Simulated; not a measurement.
# SbTm, r2SCAN: a self-consistent calculation at fixed positions

Program: an electronic-structure code (development build), plane waves with its own PAW datasets. The cell is strained, with displaced atoms. It was generated, and needn't be a real material.

## Input

Lengths are in Å, energies in eV and positions fractional. Keys for the starting density, mixing and convergence are left out.

```yaml
crystal:
  lattice:
    - [0.001145, 3.118737, 3.044007]
    - [3.106713, -0.003944, 3.049096]
    - [3.108504, 3.125617, -0.005735]
  atoms:
    - { symbol: Sb, position: [0.944988, 0.031161, 0.997094] }
    - { symbol: Tm, position: [0.494318, 0.506217, 0.460179] }
kpoints:
  mp_grid: { grid: [5, 5, 5], shift: [0.5, 0.5, 0.0] }
magnetization:
  spin_polarized: true
scf:
  occupations: { method: fermi_dirac, width: 0.0598 }
hamiltonian:
  pseudopotentials: { kind: paw }
  xc: r2scan
basis:
  ecutwfc: 500
```

## Result

- Free energy: -19424.3234 eV per cell, -9712.1617 eV per atom (its zero depends on the PAW datasets)
- Energy extrapolated to zero smearing: -19424.3083 eV per cell
- Valence electrons: 38
- k-points at the start of the run: 63
- Spin: collinear
- Total spin moment of the cell: about 1.8 μB

Electrons near each atom are the smooth valence density's integral over a sphere (radii in Å: Sb 1.40, Tm 1.40). The spheres may overlap, only waves up to 11 Å⁻¹ are summed, and the values aren't ionic charges. The spin moments are the program's own, from other spheres that don't overlap.

| Atom | Electrons | Spin moment, μB |
|---|---|---|
| Sb 1 | 13.33 | 0.00 |
| Tm 2 | 20.72 | 1.74 |

Long-wave Fourier components of the smooth valence density, as its integral over the cell times exp(-iG·r), in electrons:

| h k l | d, Å | Re | Im |
|---|---|---|---|
| 0 0 1 | 3.577 | -6.33 | -4.07 |
| 0 1 0 | 3.574 | -7.05 | -1.33 |
| 1 1 1 | 3.568 | -6.49 | -2.47 |
| 1 0 0 | 3.567 | -7.46 | 2.87 |
| 1 0 1 | 3.124 | 24.0 | 7.79 |
| 0 1 1 | 3.107 | 24.6 | 1.70 |
| 1 1 0 | 3.049 | 24.7 | 1.30 |
| 1 1 2 | 2.204 | 17.5 | 7.23 |
| 1 -1 0 | 2.202 | 18.2 | 4.29 |
| 0 1 -1 | 2.186 | 18.3 | -4.94 |
| 2 1 1 | 2.178 | 17.6 | 6.64 |
| 1 0 -1 | 2.177 | 18.3 | -0.60 |
| 1 2 1 | 2.176 | 18.6 | 2.40 |
| 1 0 2 | 1.881 | -4.38 | -3.59 |

This state isn't known to be the ground state. An open f shell has many self-consistent states, and a run often ends in a higher one.
